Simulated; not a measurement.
# MnNaK2F6, PBE: a self-consistent calculation at fixed positions

Program: an electronic-structure code (development build), plane waves with its own PAW datasets. The cell is a known structure type with other elements put in, at an estimated volume. It was generated, and needn't be a real material.

## Input

Lengths are in Å, energies in eV and positions fractional. Keys for the starting density, mixing and convergence are left out.

```yaml
crystal:
  lattice:
    - [0.0, 4.22158692, 4.22158692]
    - [4.22158692, 0.0, 4.22158692]
    - [4.22158692, 4.22158692, 0.0]
  atoms:
    - { symbol: Mn, position: [0.0, 0.0, 0.0], spin: 4.5 }
    - { symbol: Na, position: [0.5, 0.5, 0.5] }
    - { symbol: K, position: [0.25, 0.25, 0.25] }
    - { symbol: K, position: [0.75, 0.75, 0.75] }
    - { symbol: F, position: [0.773593798, 0.226406202, 0.226406202] }
    - { symbol: F, position: [0.226406202, 0.773593798, 0.773593798] }
    - { symbol: F, position: [0.226406202, 0.773593798, 0.226406202] }
    - { symbol: F, position: [0.773593798, 0.226406202, 0.773593798] }
    - { symbol: F, position: [0.226406202, 0.226406202, 0.773593798] }
    - { symbol: F, position: [0.773593798, 0.773593798, 0.226406202] }
kpoints:
  mp_grid: { grid: [4, 4, 4], shift: [0.0, 0.0, 0.0] }
magnetization:
  spin_polarized: true
scf:
  occupations: { method: fermi_dirac, width: 0.0241 }
hamiltonian:
  pseudopotentials: { kind: paw }
  xc: pbe
basis:
  ecutwfc: 420
```

## Result

- Free energy: -13321.3473 eV per cell, -1332.1347 eV per atom (its zero depends on the PAW datasets)
- Energy extrapolated to zero smearing: -13321.3393 eV per cell
- Valence electrons: 84
- k-points at the start of the run: 8
- Spin: collinear
- Total spin moment of the cell: about 4.0 μB

Electrons near each atom are the smooth valence density's integral over a sphere (radii in Å: Mn 1.40, Na 1.40, K 1.40, F 0.96). The spheres may overlap, only waves up to 11 Å⁻¹ are summed, and the values aren't ionic charges. The spin moments are the program's own, from other spheres that don't overlap.

| Atom | Electrons | Spin moment, μB |
|---|---|---|
| Mn 1 | 15.36 | 3.23 |
| Na 2 | 8.40 | 0.00 |
| K 3 | 7.80 | 0.00 |
| K 4 | 7.80 | 0.00 |
| F 5 | 6.72 | 0.04 |
| F 6 | 6.72 | 0.04 |
| F 7 | 6.72 | 0.04 |
| F 8 | 6.72 | 0.04 |
| F 9 | 6.72 | 0.04 |
| F 10 | 6.72 | 0.04 |

Long-wave Fourier components of the smooth valence density, as the integral over the cell of the density times exp(-iG·r), in electrons:

| h k l | d, Å | Re | Im |
|---|---|---|---|
| 0 0 1 | 4.875 | 10.5 | 0.00 |
| 0 1 0 | 4.875 | 10.5 | 0.00 |
| 1 0 0 | 4.875 | 10.5 | 0.00 |
| 1 1 1 | 4.875 | 10.5 | 0.00 |
| 0 1 1 | 4.222 | 19.7 | 0.00 |
| 1 0 1 | 4.222 | 19.7 | 0.00 |
| 1 1 0 | 4.222 | 19.7 | 0.00 |
| 0 1 -1 | 2.985 | 16.8 | 0.00 |
| 1 0 -1 | 2.985 | 16.8 | 0.00 |
| 1 1 2 | 2.985 | 16.8 | 0.00 |
| 1 2 1 | 2.985 | 16.8 | 0.00 |
| 1 -1 0 | 2.985 | 16.8 | 0.00 |
| 2 1 1 | 2.985 | 16.8 | 0.00 |
| 0 1 2 | 2.546 | 1.64 | 0.00 |

This state isn't known to be the ground state.
